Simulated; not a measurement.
# ScAs, PBE: a self-consistent calculation at fixed positions

Program: an electronic-structure code (development build), plane waves with its own PAW datasets. The cell is strained, with displaced atoms. It was generated, and needn't be a real material.

## Input

Lengths are in Å, energies in eV and positions fractional. Keys for the starting density, mixing and convergence are left out.

```yaml
crystal:
  lattice:
    - [0.017636, 2.788323, 2.759409]
    - [2.808333, 0.01218, 2.764864]
    - [2.77977, 2.765215, 0.040744]
  atoms:
    - { symbol: Sc, position: [0.019139, 0.02638, 0.953128] }
    - { symbol: As, position: [0.459345, 0.499706, 0.507904] }
kpoints:
  mp_grid: { grid: [6, 6, 6], shift: [0.5, 0.0, 0.0] }
magnetization:
  spin_polarized: false
scf:
  occupations: { method: fermi_dirac, width: 0.0435 }
  lower_state_search: "off"
hamiltonian:
  pseudopotentials: { kind: paw }
  xc: pbe
basis:
  ecutwfc: 420
```

## Result

- Free energy: -6994.5224 eV per cell, -3497.2612 eV per atom (its zero depends on the PAW datasets)
- Energy extrapolated to zero smearing: -6994.5217 eV per cell
- Valence electrons: 26
- k-points at the start of the run: 108
- Spin: not polarised

Electrons near each atom are the smooth valence density's integral over a sphere (radii in Å: Sc 1.40, As 1.40). The spheres may overlap, only waves up to 11 Å⁻¹ are summed, and the values aren't ionic charges.

| Atom | Electrons |
|---|---|
| Sc 1 | 9.55 |
| As 2 | 14.27 |

Long-wave Fourier components of the smooth valence density, as its integral over the cell times exp(-iG·r), in electrons:

| h k l | d, Å | Re | Im |
|---|---|---|---|
| 1 1 1 | 3.221 | -3.71 | -2.15 |
| 0 1 0 | 3.202 | -4.02 | -1.13 |
| 1 0 0 | 3.193 | -3.63 | -3.49 |
| 0 0 1 | 3.158 | -4.18 | 2.45 |
| 0 1 1 | 2.785 | 15.4 | 0.29 |
| 1 0 1 | 2.771 | 15.1 | 2.97 |
| 1 1 0 | 2.741 | 14.7 | 0.80 |
| 1 2 1 | 1.970 | 10.8 | 0.84 |
| 1 -1 0 | 1.968 | 10.8 | 1.94 |
| 2 1 1 | 1.961 | 10.2 | 2.68 |
| 1 1 2 | 1.960 | 10.7 | 2.28 |
| 1 0 -1 | 1.938 | 10.1 | 0.50 |
| 0 1 -1 | 1.936 | 10.3 | -1.37 |
| 1 2 2 | 1.684 | -2.68 | -0.53 |

This state isn't known to be the ground state.
